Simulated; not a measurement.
# NaP, PBE: a self-consistent calculation at fixed positions

Program: an electronic-structure code (development build), plane waves with its own PAW datasets. The cell is a known structure type with other elements put in, at an estimated volume. It was generated, and needn't be a real material.

## Input

Lengths are in Å, energies in eV and positions fractional. Keys for the starting density, mixing and convergence are left out.

```yaml
crystal:
  lattice:
    - [0.0, 2.486423, 2.486423]
    - [2.486423, 0.0, 2.486423]
    - [2.486423, 2.486423, 0.0]
  atoms:
    - { symbol: Na, position: [0.0, 0.0, 0.0] }
    - { symbol: P, position: [0.5, 0.5, 0.5] }
kpoints:
  mp_grid: { grid: [6, 6, 6], shift: [0.0, 0.0, 0.0] }
magnetization:
  spin_polarized: false
scf:
  occupations: { method: fermi_dirac }
  lower_state_search: "off"
hamiltonian:
  pseudopotentials: { kind: paw }
  xc: pbe
basis:
  ecutwfc: 420
```

## Result

- Free energy: -2239.8645 eV per cell, -1119.9322 eV per atom (its zero depends on the PAW datasets)
- Energy extrapolated to zero smearing: -2239.8302 eV per cell
- Valence electrons: 14
- k-points at the start of the run: 16
- Spin: not polarised

Electrons near each atom are the smooth valence density's integral over a sphere (radii in Å: Na 1.40, P 1.39). The spheres may overlap, only waves up to 11 Å⁻¹ are summed, and the values aren't ionic charges.

| Atom | Electrons |
|---|---|
| Na 1 | 8.95 |
| P 2 | 4.27 |

Long-wave Fourier components of the smooth valence density, as the integral over the cell of the density times exp(-iG·r), in electrons:

| h k l | d, Å | Re | Im |
|---|---|---|---|
| 0 0 1 | 2.871 | 4.96 | 0.00 |
| 0 1 0 | 2.871 | 4.96 | 0.00 |
| 1 0 0 | 2.871 | 4.96 | 0.00 |
| 1 1 1 | 2.871 | 4.96 | 0.00 |
| 0 1 1 | 2.486 | 7.08 | 0.00 |
| 1 0 1 | 2.486 | 7.08 | 0.00 |
| 1 1 0 | 2.486 | 7.08 | 0.00 |
| 1 2 1 | 1.758 | 4.81 | 0.00 |
| 2 1 1 | 1.758 | 4.81 | 0.00 |
| 0 1 -1 | 1.758 | 4.81 | 0.00 |
| 1 0 -1 | 1.758 | 4.81 | 0.00 |
| 1 1 2 | 1.758 | 4.81 | 0.00 |
| 1 -1 0 | 1.758 | 4.81 | 0.00 |
| 0 1 2 | 1.499 | 4.16 | 0.00 |

This state isn't known to be the ground state.
